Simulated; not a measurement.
# Ir2GaB2Ce, PBE: a self-consistent calculation at fixed positions

Program: an electronic-structure code (development build), plane waves with its own PAW datasets. The cell is a known structure type with other elements put in, then strained and with its atoms displaced. It was generated, and needn't be a real material.

## Input

Lengths are in Å, energies in eV and positions fractional. Keys for the starting density, mixing and convergence are left out.

```yaml
crystal:
  lattice:
    - [-0.081596, 4.115905, -0.013841]
    - [4.087382, -0.081596, 0.048308]
    - [1.937899, 2.035777, -5.359779]
  atoms:
    - { symbol: Ir, position: [0.745191, 0.253335, 0.498637] }
    - { symbol: Ir, position: [0.256354, 0.755042, 0.49887] }
    - { symbol: Ga, position: [0.986144, 0.003261, 0.995038] }
    - { symbol: B, position: [0.142767, 0.161456, 0.699252] }
    - { symbol: B, position: [0.86659, 0.851286, 0.291651] }
    - { symbol: Ce, position: [0.51358, 0.501196, 0.988979] }
kpoints:
  mp_grid: { grid: [5, 5, 4], shift: [0.0, 0.5, 0.0] }
magnetization:
  spin_polarized: false
scf:
  occupations: { method: fermi_dirac }
  lower_state_search: "off"
hamiltonian:
  pseudopotentials: { kind: paw }
  xc: pbe
basis:
  ecutwfc: 420
```

## Result

- Free energy: -34537.9642 eV per cell, -5756.3274 eV per atom (its zero depends on the PAW datasets)
- Energy extrapolated to zero smearing: -34537.8537 eV per cell
- Valence electrons: 65
- k-points at the start of the run: 51
- Spin: not polarised

Electrons near each atom are the smooth valence density's integral over a sphere (radii in Å: Ir 1.40, Ga 1.40, B 1.15, Ce 1.40). The spheres may overlap, only waves up to 11 Å⁻¹ are summed, and the values aren't ionic charges.

| Atom | Electrons |
|---|---|
| Ir 1 | 15.93 |
| Ir 2 | 15.93 |
| Ga 3 | 13.63 |
| B 4 | 3.44 |
| B 5 | 3.38 |
| Ce 6 | 9.33 |

Long-wave Fourier components of the smooth valence density, as its integral over the cell times exp(-iG·r), in electrons:

| h k l | d, Å | Re | Im |
|---|---|---|---|
| 0 0 1 | 5.376 | -9.85 | 0.70 |
| 1 0 1 | 3.850 | 6.71 | 1.33 |
| 0 1 0 | 3.848 | 6.09 | -0.26 |
| 1 0 0 | 3.834 | 5.45 | 1.38 |
| 0 1 1 | 3.788 | 6.14 | -0.31 |
| 1 -1 0 | 2.957 | -3.44 | 0.23 |
| 1 1 1 | 2.842 | -3.30 | 1.09 |
| 0 1 -1 | 2.726 | 2.50 | 0.01 |
| 1 0 2 | 2.710 | 1.86 | 1.01 |
| 1 0 -1 | 2.694 | 3.42 | 1.17 |
| 0 0 2 | 2.688 | 27.6 | 1.18 |
| 0 1 2 | 2.663 | 2.99 | -0.16 |
| 1 -1 1 | 2.615 | 28.0 | 1.60 |
| 1 -1 -1 | 2.568 | 27.9 | 0.39 |

This state isn't known to be the ground state.
